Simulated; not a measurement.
# O2, r2SCAN: a self-consistent calculation at fixed positions

Program: an electronic-structure code (development build), plane waves with its own PAW datasets. The system is an isolated atom, molecule or cluster in a periodic box.

## Input

Lengths are in Å, energies in eV and positions fractional. Keys for the starting density, mixing and convergence are left out.

```yaml
crystal:
  lattice:
    - [9.908969, 0.0, 0.0]
    - [0.0, 12.886867, 0.0]
    - [0.0, 0.0, 12.376594]
  atoms:
    - { symbol: O, position: [0.38981, 0.378214, 0.585768] }
    - { symbol: O, position: [0.472224, 0.28283, 0.536908] }
kpoints:
  mp_grid: { grid: [1, 1, 1], shift: [0.0, 0.0, 0.0] }
magnetization:
  spin_polarized: false
scf:
  occupations: { method: fermi_dirac, width: 0.1079 }
  lower_state_search: "off"
hamiltonian:
  pseudopotentials: { kind: paw }
  xc: r2scan
basis:
  ecutwfc: 500
```

## Result

- Free energy: -1127.9701 eV per cell, -563.9850 eV per atom (its zero depends on the PAW datasets)
- Energy extrapolated to zero smearing: -1127.8205 eV per cell
- Valence electrons: 12
- k-points at the start of the run: 1
- Spin: not polarised

Electrons near each atom are the smooth valence density's integral over a sphere (radii in Å: O 0.95). The spheres may overlap, only waves up to 11 Å⁻¹ are summed, and the values aren't ionic charges.

| Atom | Electrons |
|---|---|
| O 1 | 5.18 |
| O 2 | 5.18 |

Long-wave Fourier components of the smooth valence density, as its integral over the cell times exp(-iG·r), in electrons:

| h k l | d, Å | Re | Im |
|---|---|---|---|
| 0 1 0 | 12.887 | -5.44 | -9.82 |
| 0 0 1 | 12.377 | -10.7 | 4.36 |
| 1 0 0 | 9.909 | -10.2 | -4.70 |
| 0 1 1 | 8.927 | 8.05 | 6.50 |
| 0 1 -1 | 8.927 | 1.37 | 11.3 |
| 1 1 0 | 7.855 | 0.82 | 11.3 |
| 1 -1 0 | 7.855 | 7.78 | -5.69 |
| 1 0 1 | 7.735 | 11.2 | 0.54 |
| 1 0 -1 | 7.735 | 7.09 | 7.58 |
| 1 1 1 | 6.632 | -4.81 | -9.75 |
| 1 1 -1 | 6.632 | 3.39 | -10.5 |
| 1 -1 1 | 6.632 | -5.37 | 8.67 |
| 1 -1 -1 | 6.632 | -8.18 | 2.05 |
| 0 2 0 | 6.443 | -4.85 | 7.75 |

This state isn't known to be the ground state.
